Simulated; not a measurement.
# O6Ti2B2, PBE: a self-consistent calculation at fixed positions

Program: an electronic-structure code (development build), plane waves with its own PAW datasets. The cell is disordered. It was generated, and needn't be a real material.

## Input

Lengths are in Å, energies in eV and positions fractional. Keys for the starting density, mixing and convergence are left out.

```yaml
crystal:
  lattice:
    - [4.745343, -0.523503, -0.603848]
    - [0.231902, 4.674838, 0.423936]
    - [-1.79533, -0.79544, 4.922097]
  atoms:
    - { symbol: O, position: [0.746147, 0.041622, 0.875504] }
    - { symbol: O, position: [0.610328, 0.952648, 0.250739] }
    - { symbol: O, position: [0.437191, 0.201215, 0.011692] }
    - { symbol: O, position: [0.635998, 0.473525, 0.326419] }
    - { symbol: O, position: [0.255434, 0.771802, 0.213359] }
    - { symbol: O, position: [0.403509, 0.571882, 0.995652] }
    - { symbol: Ti, position: [0.141044, 0.301233, 0.32057] }
    - { symbol: Ti, position: [0.052455, 0.833789, 0.655356] }
    - { symbol: B, position: [0.622729, 0.634496, 0.775984] }
    - { symbol: B, position: [0.840895, 0.319185, 0.670928] }
kpoints:
  mp_grid: { grid: [4, 4, 4], shift: [0.0, 0.5, 0.5] }
magnetization:
  spin_polarized: false
scf:
  occupations: { method: fermi_dirac }
  lower_state_search: "off"
hamiltonian:
  pseudopotentials: { kind: paw }
  xc: pbe
basis:
  ecutwfc: 420
```

## Result

- Free energy: -8695.2463 eV per cell, -869.5246 eV per atom (its zero depends on the PAW datasets)
- Energy extrapolated to zero smearing: -8695.1370 eV per cell
- Valence electrons: 66
- k-points at the start of the run: 32
- Spin: not polarised

Electrons near each atom are the smooth valence density's integral over a sphere (radii in Å: O 0.95, Ti 1.40, B 1.15). The spheres may overlap, only waves up to 11 Å⁻¹ are summed, and the values aren't ionic charges.

| Atom | Electrons |
|---|---|
| O 1 | 5.47 |
| O 2 | 5.40 |
| O 3 | 5.41 |
| O 4 | 5.50 |
| O 5 | 5.41 |
| O 6 | 5.46 |
| Ti 7 | 10.36 |
| Ti 8 | 10.55 |
| B 9 | 2.33 |
| B 10 | 2.39 |

Long-wave Fourier components of the smooth valence density, as its integral over the cell times exp(-iG·r), in electrons:

| h k l | d, Å | Re | Im |
|---|---|---|---|
| 0 0 1 | 4.736 | 2.93 | -8.32 |
| 0 1 0 | 4.651 | 2.03 | 0.72 |
| 1 0 0 | 4.304 | -2.51 | -4.65 |
| 1 0 -1 | 4.259 | -6.76 | -8.82 |
| 0 1 -1 | 3.549 | 8.52 | -7.64 |
| 1 -1 0 | 3.364 | 2.37 | 2.56 |
| 1 -1 -1 | 3.148 | -10.0 | 3.72 |
| 1 1 -1 | 3.134 | 9.63 | -2.16 |
| 0 1 1 | 3.127 | -4.35 | 4.02 |
| 1 1 0 | 2.987 | 5.45 | 6.33 |
| 1 0 1 | 2.654 | -16.9 | 6.57 |
| 1 0 -2 | 2.622 | -0.76 | 3.66 |
| 1 -1 1 | 2.462 | 4.51 | 5.62 |
| 2 0 -1 | 2.400 | 7.06 | 6.06 |

This state isn't known to be the ground state.
